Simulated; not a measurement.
# F12As4, PBE: a self-consistent calculation at fixed positions

Program: an electronic-structure code (development build), plane waves with its own PAW datasets. The cell is a known structure type with other elements put in, at an estimated volume. It was generated, and needn't be a real material.

## Input

Lengths are in Å, energies in eV and positions fractional. Keys for the starting density, mixing and convergence are left out.

```yaml
crystal:
  lattice:
    - [9.48304, 0.0, 0.0]
    - [0.0, 7.996728, 0.0]
    - [0.0, 0.0, 3.387915]
  atoms:
    - { symbol: F, position: [0.39, 0.26, 0.0] }
    - { symbol: F, position: [0.11, 0.74, 0.5] }
    - { symbol: F, position: [0.89, 0.24, 0.0] }
    - { symbol: F, position: [0.61, 0.76, 0.5] }
    - { symbol: As, position: [0.465, 0.44, 0.25] }
    - { symbol: As, position: [0.035, 0.56, 0.75] }
    - { symbol: As, position: [0.965, 0.06, 0.75] }
    - { symbol: As, position: [0.535, 0.94, 0.25] }
    - { symbol: F, position: [0.37, 0.61, 0.0] }
    - { symbol: F, position: [0.13, 0.39, 0.5] }
    - { symbol: F, position: [0.87, 0.89, 0.0] }
    - { symbol: F, position: [0.63, 0.11, 0.5] }
    - { symbol: F, position: [0.635, 0.45, 0.0] }
    - { symbol: F, position: [0.865, 0.55, 0.5] }
    - { symbol: F, position: [0.135, 0.05, 0.0] }
    - { symbol: F, position: [0.365, 0.95, 0.5] }
kpoints:
  mp_grid: { grid: [2, 3, 5], shift: [0.5, 0.0, 0.5] }
magnetization:
  spin_polarized: false
scf:
  occupations: { method: fermi_dirac }
  lower_state_search: "off"
hamiltonian:
  pseudopotentials: { kind: paw }
  xc: pbe
basis:
  ecutwfc: 420
```

## Result

- Free energy: -29124.0440 eV per cell, -1820.2527 eV per atom (its zero depends on the PAW datasets)
- Energy extrapolated to zero smearing: -29124.0440 eV per cell
- Valence electrons: 144
- k-points at the start of the run: 6
- Spin: not polarised

Electrons near each atom are the smooth valence density's integral over a sphere (radii in Å: F 0.96, As 1.40). The spheres may overlap, only waves up to 11 Å⁻¹ are summed, and the values aren't ionic charges.

| Atom | Electrons |
|---|---|
| F 1 | 6.68 |
| F 2 | 6.68 |
| F 3 | 6.68 |
| F 4 | 6.68 |
| As 5 | 14.59 |
| As 6 | 14.59 |
| As 7 | 14.59 |
| As 8 | 14.59 |
| F 9 | 6.68 |
| F 10 | 6.68 |
| F 11 | 6.68 |
| F 12 | 6.68 |
| F 13 | 6.67 |
| F 14 | 6.67 |
| F 15 | 6.67 |
| F 16 | 6.67 |

Long-wave Fourier components of the smooth valence density, as its integral over the cell times exp(-iG·r), in electrons:

| h k l | d, Å | Re | Im |
|---|---|---|---|
| 1 1 0 | 6.113 | 0.00 | 7.51 |
| 1 -1 0 | 6.113 | 0.00 | 7.51 |
| 2 0 0 | 4.742 | 43.7 | 0.00 |
| 2 1 0 | 4.079 | 8.08 | 0.00 |
| 2 -1 0 | 4.079 | -8.08 | 0.00 |
| 0 2 0 | 3.998 | 33.2 | 0.00 |
| 1 2 0 | 3.684 | 0.00 | -24.8 |
| 1 -2 0 | 3.684 | 0.00 | 24.8 |
| 1 0 1 | 3.190 | 0.00 | 39.5 |
| 1 0 -1 | 3.190 | 0.00 | -39.5 |
| 0 1 1 | 3.119 | 0.00 | -14.7 |
| 0 1 -1 | 3.119 | 0.00 | -14.7 |
| 2 2 0 | 3.057 | 19.8 | 0.00 |
| 2 -2 0 | 3.057 | 19.8 | 0.00 |

This state isn't known to be the ground state.
